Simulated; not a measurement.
# Pd3Tl3Ce3, PBE: a self-consistent calculation at fixed positions

Program: an electronic-structure code (development build), plane waves with its own PAW datasets. The cell matches entry 1524360 of the Crystallography Open Database, at 1.033 times its volume per atom.

## Input

Lengths are in Å, energies in eV and positions fractional. Keys for the starting density, mixing and convergence are left out.

```yaml
crystal:
  lattice:
    - [7.92628853, 0.0, 0.0]
    - [-3.96314426, 6.86436806, 0.0]
    - [0.0, 0.0, 4.00661753]
  atoms:
    - { symbol: Pd, position: [0.0, 0.0, 0.5] }
    - { symbol: Tl, position: [0.245, 0.0, 0.0] }
    - { symbol: Tl, position: [0.755, 0.755, 0.0] }
    - { symbol: Tl, position: [0.0, 0.245, 0.0] }
    - { symbol: Pd, position: [0.3333, 0.6667, 0.0] }
    - { symbol: Pd, position: [0.6667, 0.3333, 0.0] }
    - { symbol: Ce, position: [0.585, 0.0, 0.5] }
    - { symbol: Ce, position: [0.415, 0.415, 0.5] }
    - { symbol: Ce, position: [0.0, 0.585, 0.5] }
kpoints:
  mp_grid: { grid: [3, 3, 5], shift: [0.0, 0.0, 0.5] }
magnetization:
  spin_polarized: true
scf:
  occupations: { method: fermi_dirac }
hamiltonian:
  pseudopotentials: { kind: paw }
  xc: pbe
basis:
  ecutwfc: 420
```

## Result

- Free energy: -74983.0936 eV per cell, -8331.4548 eV per atom (its zero depends on the PAW datasets)
- Energy extrapolated to zero smearing: -74982.7488 eV per cell
- Valence electrons: 129
- k-points at the start of the run: 12
- Spin: collinear
- Total spin moment of the cell: about 2.3 μB

Electrons near each atom are the smooth valence density's integral over a sphere (radii in Å: Pd 1.40, Tl 1.40, Ce 1.40). The spheres may overlap, only waves up to 11 Å⁻¹ are summed, and the values aren't ionic charges. The spin moments are the program's own, from other spheres that don't overlap.

| Atom | Electrons | Spin moment, μB |
|---|---|---|
| Pd 1 | 17.36 | -0.01 |
| Tl 2 | 11.41 | 0.00 |
| Tl 3 | 11.41 | 0.00 |
| Tl 4 | 11.41 | 0.00 |
| Pd 5 | 17.27 | -0.02 |
| Pd 6 | 17.27 | -0.02 |
| Ce 7 | 9.29 | 0.73 |
| Ce 8 | 9.29 | 0.73 |
| Ce 9 | 9.29 | 0.73 |

Long-wave Fourier components of the smooth valence density, as its integral over the cell times exp(-iG·r), in electrons:

| h k l | d, Å | Re | Im |
|---|---|---|---|
| 0 1 0 | 6.864 | 5.03 | 0.00 |
| 1 0 0 | 6.864 | 5.03 | 0.00 |
| 1 -1 0 | 6.864 | 5.02 | 0.00 |
| 0 0 1 | 4.007 | 20.6 | 0.00 |
| 1 1 0 | 3.963 | 25.2 | -4.58 |
| 1 -2 0 | 3.963 | 25.2 | -4.58 |
| 2 -1 0 | 3.963 | 25.2 | 4.58 |
| 0 1 1 | 3.460 | -13.4 | 0.00 |
| 0 1 -1 | 3.460 | -13.4 | 0.00 |
| 1 0 1 | 3.460 | -13.4 | 0.00 |
| 1 0 -1 | 3.460 | -13.4 | 0.00 |
| 1 -1 1 | 3.460 | -13.4 | 0.00 |
| 1 -1 -1 | 3.460 | -13.4 | 0.00 |
| 0 2 0 | 3.432 | 3.07 | 0.00 |

This state isn't known to be the ground state. An open f shell has many self-consistent states, and a run often ends in a higher one.
